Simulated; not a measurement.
# Te2AgSb, ωPBEh with spin-orbit coupling: a self-consistent calculation at fixed positions

Program: an electronic-structure code (development build), plane waves with its own PAW datasets. The cell is strained, with displaced atoms. It was generated, and needn't be a real material.

## Input

Lengths are in Å, energies in eV and positions fractional. Keys for the starting density, mixing and convergence are left out.

```yaml
crystal:
  lattice:
    - [4.196139, 0.005781, -0.004357]
    - [-2.093063, 3.631083, -0.00045]
    - [-2.103516, 1.203477, 6.868353]
  atoms:
    - { symbol: Te, position: [0.254692, 0.762089, 0.752456] }
    - { symbol: Te, position: [0.74394, 0.25017, 0.251936] }
    - { symbol: Ag, position: [0.48311, 0.491828, 0.498472] }
    - { symbol: Sb, position: [0.995363, 0.980213, 0.004265] }
kpoints:
  mp_grid: { grid: [3, 3, 2], shift: [0, 0, 0] }
magnetization:
  noncollinear: true
  spin_orbit: true
scf:
  occupations: { method: cold, width: 0.0214 }
hamiltonian:
  pseudopotentials: { kind: paw_fr }
  xc: wpbeh
basis:
  ecutwfc: 420
```

## Result

The hybrid ran on the mesh above. Its free energy and density were then corrected to a 5×5×3 mesh, by adding the change that a PBE run showed between the two meshes.

- Free energy: -28031.2354 eV per cell, -7007.8089 eV per atom (its zero depends on the PAW datasets)
- Valence electrons: 66
- k-points at the start of the run: 10
- Spin: spinor wavefunctions, with every site's spin moment under 0.01 μB

Electrons near each atom are the smooth valence density's integral over a sphere (radii in Å: Te 1.40, Ag 1.40, Sb 1.40). The spheres may overlap, only waves up to 11 Å⁻¹ are summed, and the values aren't ionic charges.

| Atom | Electrons |
|---|---|
| Te 1 | 14.14 |
| Te 2 | 14.15 |
| Ag 3 | 18.01 |
| Sb 4 | 13.00 |

Long-wave Fourier components of the smooth valence density, as the integral over the cell of the density times exp(-iG·r), in electrons:

| h k l | d, Å | Re | Im |
|---|---|---|---|
| 0 0 1 | 6.867 | -4.18 | -0.52 |
| 1 0 0 | 3.581 | -4.75 | -1.22 |
| 0 1 0 | 3.580 | -3.36 | 0.45 |
| 1 -1 -1 | 3.575 | -4.23 | -1.30 |
| 0 0 2 | 3.433 | 2.62 | 0.32 |
| 1 0 -1 | 3.433 | 2.57 | 1.50 |
| 0 1 1 | 3.425 | 2.62 | 2.88 |
| 1 -1 0 | 3.422 | 2.59 | -1.06 |
| 0 1 -1 | 2.971 | 39.8 | 1.38 |
| 1 -1 -2 | 2.968 | 39.8 | 1.39 |
| 1 0 1 | 2.968 | 39.8 | 1.30 |
| 1 0 -2 | 2.731 | -3.10 | -0.34 |
| 0 1 2 | 2.723 | -4.32 | -0.22 |
| 1 -1 1 | 2.722 | -3.65 | -1.74 |

This state isn't known to be the ground state.
